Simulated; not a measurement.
# Bi2As2O8, a composed functional: a self-consistent calculation at fixed positions

Program: an electronic-structure code (development build), plane waves with its own PAW datasets. The cell is a slab in vacuum. It was generated, and needn't be a real material.

## Input

Lengths are in Å, energies in eV and positions fractional. Keys for the starting density, mixing and convergence are left out.

```yaml
crystal:
  lattice:
    - [5.215078, 0.0, 0.0]
    - [-2.193139, 6.539559, 0.0]
    - [0.0, 0.0, 20.4611904]
  atoms:
    - { symbol: Bi, position: [0.520753, 0.046688, 0.4154206] }
    - { symbol: Bi, position: [0.388962, 0.794057, 0.5845794] }
    - { symbol: As, position: [0.110997, 0.212834, 0.52561451] }
    - { symbol: As, position: [0.799874, 0.63337, 0.47117821] }
    - { symbol: O, position: [0.26464, 0.129353, 0.57915774] }
    - { symbol: O, position: [0.617179, 0.564456, 0.53923511] }
    - { symbol: O, position: [0.789702, 0.024918, 0.51124437] }
    - { symbol: O, position: [0.856003, 0.412423, 0.43927968] }
    - { symbol: O, position: [0.634334, 0.712171, 0.41702188] }
    - { symbol: O, position: [0.278093, 0.273353, 0.4611884] }
    - { symbol: O, position: [0.102514, 0.814066, 0.48763338] }
    - { symbol: O, position: [0.041369, 0.409248, 0.55717992] }
kpoints:
  mp_grid: { grid: [4, 3, 1], shift: [0.5, 0.5, 0.0] }
magnetization:
  spin_polarized: false
scf:
  occupations: { method: fermi_dirac }
  lower_state_search: "off"
hamiltonian:
  pseudopotentials: { kind: paw }
  xc: { exchange: pbe, correlation: vwn5 }
efield:
  axis: 3
  dipole_correction: true
  amplitude: -0.04
basis:
  ecutwfc: 420
```

## Result

- Free energy: -39371.0577 eV per cell, -3280.9215 eV per atom (its zero depends on the PAW datasets)
- Energy extrapolated to zero smearing: -39371.0521 eV per cell
- Valence electrons: 108
- k-points at the start of the run: 6
- Spin: not polarised

Electrons near each atom are the smooth valence density's integral over a sphere (radii in Å: Bi 1.40, As 1.40, O 0.95). The spheres may overlap, only waves up to 11 Å⁻¹ are summed, and the values aren't ionic charges.

| Atom | Electrons |
|---|---|
| Bi 1 | 12.36 |
| Bi 2 | 12.35 |
| As 3 | 17.68 |
| As 4 | 16.87 |
| O 5 | 5.88 |
| O 6 | 5.74 |
| O 7 | 5.68 |
| O 8 | 5.65 |
| O 9 | 5.83 |
| O 10 | 5.89 |
| O 11 | 5.74 |
| O 12 | 5.77 |

Long-wave Fourier components of the smooth valence density, as its integral over the cell times exp(-iG·r), in electrons:

| h k l | d, Å | Re | Im |
|---|---|---|---|
| 0 0 1 | 20.461 | -99.7 | -0.56 |
| 0 0 2 | 10.231 | 77.5 | 0.92 |
| 0 0 3 | 6.820 | -48.2 | -0.95 |
| 0 1 0 | 6.540 | 3.79 | 1.36 |
| 0 1 1 | 6.229 | -2.77 | -0.71 |
| 0 1 -1 | 6.229 | -1.86 | -0.25 |
| 0 1 2 | 5.510 | -1.47 | -1.76 |
| 0 1 -2 | 5.510 | -1.26 | -1.64 |
| 0 0 4 | 5.115 | 19.8 | 0.66 |
| 1 0 0 | 4.944 | -1.08 | -0.07 |
| 1 0 1 | 4.806 | 10.0 | 2.69 |
| 1 0 -1 | 4.806 | -13.2 | -3.86 |
| 1 -1 0 | 4.734 | 5.54 | -0.12 |
| 0 1 3 | 4.720 | 7.50 | 5.15 |

This state isn't known to be the ground state.
